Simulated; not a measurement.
# Th6Sb8, r2SCAN: a self-consistent calculation at fixed positions

Program: an electronic-structure code (development build), plane waves with its own PAW datasets. The cell is disordered. It was generated, and needn't be a real material.

## Input

Lengths are in Å, energies in eV and positions fractional. Keys for the starting density, mixing and convergence are left out.

```yaml
crystal:
  lattice:
    - [7.902691, 1.804587, -0.53538]
    - [-0.803287, 6.827917, 0.432478]
    - [0.396431, -0.083714, 7.445151]
  atoms:
    - { symbol: Th, position: [0.498308, 0.014881, 0.371289] }
    - { symbol: Th, position: [0.960808, 0.5099, 0.023836] }
    - { symbol: Th, position: [0.132869, 0.20764, 0.68764] }
    - { symbol: Th, position: [0.648818, 0.948333, 0.819383] }
    - { symbol: Th, position: [0.303781, 0.75505, 0.946271] }
    - { symbol: Th, position: [0.941855, 0.684041, 0.59973] }
    - { symbol: Sb, position: [0.189854, 0.287093, 0.290115] }
    - { symbol: Sb, position: [0.185512, 0.722389, 0.322603] }
    - { symbol: Sb, position: [0.618785, 0.584748, 0.169516] }
    - { symbol: Sb, position: [0.833027, 0.328971, 0.399938] }
    - { symbol: Sb, position: [0.829064, 0.862641, 0.231574] }
    - { symbol: Sb, position: [0.031823, 0.06779, 0.059618] }
    - { symbol: Sb, position: [0.440795, 0.462579, 0.444326] }
    - { symbol: Sb, position: [0.455865, 0.346522, 0.852799] }
kpoints:
  mp_grid: { grid: [3, 3, 3], shift: [0.5, 0.0, 0.5] }
magnetization:
  spin_polarized: false
scf:
  occupations: { method: cold, width: 0.04 }
  lower_state_search: "off"
hamiltonian:
  pseudopotentials: { kind: paw }
  xc: r2scan
basis:
  ecutwfc: 500
```

## Result

- Free energy: -131456.3841 eV per cell, -9389.7417 eV per atom (its zero depends on the PAW datasets)
- Energy extrapolated to zero smearing: -131456.3837 eV per cell
- Valence electrons: 192
- k-points at the start of the run: 14
- Spin: not polarised

Electrons near each atom are the smooth valence density's integral over a sphere (radii in Å: Th 1.40, Sb 1.40). The spheres may overlap, only waves up to 11 Å⁻¹ are summed, and the values aren't ionic charges.

| Atom | Electrons |
|---|---|
| Th 1 | 8.55 |
| Th 2 | 8.74 |
| Th 3 | 8.58 |
| Th 4 | 8.54 |
| Th 5 | 8.64 |
| Th 6 | 8.66 |
| Sb 7 | 13.47 |
| Sb 8 | 13.41 |
| Sb 9 | 13.40 |
| Sb 10 | 13.24 |
| Sb 11 | 13.51 |
| Sb 12 | 13.47 |
| Sb 13 | 13.32 |
| Sb 14 | 13.21 |

Long-wave Fourier components of the smooth valence density, as its integral over the cell times exp(-iG·r), in electrons:

| h k l | d, Å | Re | Im |
|---|---|---|---|
| 1 0 0 | 8.079 | 7.83 | -6.49 |
| 0 0 1 | 7.447 | 0.56 | -39.0 |
| 0 1 0 | 6.845 | -15.1 | -2.59 |
| 1 0 -1 | 5.535 | -0.68 | 13.4 |
| 1 1 0 | 5.511 | 2.44 | 5.57 |
| 1 0 1 | 5.418 | 7.73 | -9.74 |
| 0 1 1 | 5.162 | 21.8 | 15.1 |
| 1 -1 0 | 4.975 | 24.5 | 3.34 |
| 0 1 -1 | 4.925 | 1.19 | 2.63 |
| 1 1 1 | 4.481 | -5.71 | -15.4 |
| 1 1 -1 | 4.381 | 13.4 | -1.58 |
| 1 -1 -1 | 4.231 | 7.25 | 9.08 |
| 1 -1 1 | 4.049 | 18.5 | -5.15 |
| 2 0 0 | 4.040 | 10.3 | 0.26 |

This state isn't known to be the ground state.
